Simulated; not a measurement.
# Gd2Mn2Si2, PBE: a self-consistent calculation at fixed positions

Program: an electronic-structure code (development build), plane waves with its own PAW datasets. The cell is strained, with displaced atoms. It was generated, and needn't be a real material.

## Input

Lengths are in Å, energies in eV and positions fractional. Keys for the starting density, mixing and convergence are left out.

```yaml
crystal:
  lattice:
    - [3.983656, 0.004995, 0.011097]
    - [0.004995, 3.986445, 0.014704]
    - [0.019785, 0.026215, 7.162515]
  atoms:
    - { symbol: Gd, position: [0.266339, 0.236192, 0.653257] }
    - { symbol: Gd, position: [0.727385, 0.762463, 0.34327] }
    - { symbol: Mn, position: [0.750882, 0.262872, 0.016053] }
    - { symbol: Mn, position: [0.228059, 0.742542, 0.993712] }
    - { symbol: Si, position: [0.260549, 0.243262, 0.20992] }
    - { symbol: Si, position: [0.741914, 0.733518, 0.774048] }
kpoints:
  mp_grid: { grid: [5, 5, 3], shift: [0.0, 0.0, 0.5] }
magnetization:
  spin_polarized: false
scf:
  occupations: { method: fermi_dirac }
  lower_state_search: "off"
hamiltonian:
  pseudopotentials: { kind: paw }
  xc: pbe
basis:
  ecutwfc: 420
```

## Result

- Free energy: -27721.7026 eV per cell, -4620.2838 eV per atom (its zero depends on the PAW datasets)
- Energy extrapolated to zero smearing: -27720.8029 eV per cell
- Valence electrons: 74
- k-points at the start of the run: 38
- Spin: not polarised

Electrons near each atom are the smooth valence density's integral over a sphere (radii in Å: Gd 1.40, Mn 1.40, Si 1.40). The spheres may overlap, only waves up to 11 Å⁻¹ are summed, and the values aren't ionic charges.

| Atom | Electrons |
|---|---|
| Gd 1 | 15.91 |
| Gd 2 | 15.93 |
| Mn 3 | 14.55 |
| Mn 4 | 14.52 |
| Si 5 | 3.58 |
| Si 6 | 3.46 |

Long-wave Fourier components of the smooth valence density, as its integral over the cell times exp(-iG·r), in electrons:

| h k l | d, Å | Re | Im |
|---|---|---|---|
| 0 0 1 | 7.162 | 11.1 | -0.99 |
| 0 1 0 | 3.986 | 0.47 | 0.03 |
| 1 0 0 | 3.984 | -1.69 | 0.06 |
| 0 0 2 | 3.581 | 10.6 | -1.94 |
| 0 1 1 | 3.494 | 12.2 | 0.01 |
| 1 0 1 | 3.490 | 21.1 | 0.62 |
| 1 0 -1 | 3.473 | -14.7 | -0.35 |
| 0 1 -1 | 3.472 | -17.3 | 0.21 |
| 1 1 0 | 2.821 | -1.91 | 0.38 |
| 1 -1 0 | 2.814 | 1.34 | -1.53 |
| 0 1 2 | 2.674 | -22.5 | -0.25 |
| 1 0 2 | 2.671 | -12.9 | -0.70 |
| 1 0 -2 | 2.656 | 17.5 | -0.29 |
| 0 1 -2 | 2.654 | 18.8 | -0.24 |

This state isn't known to be the ground state.
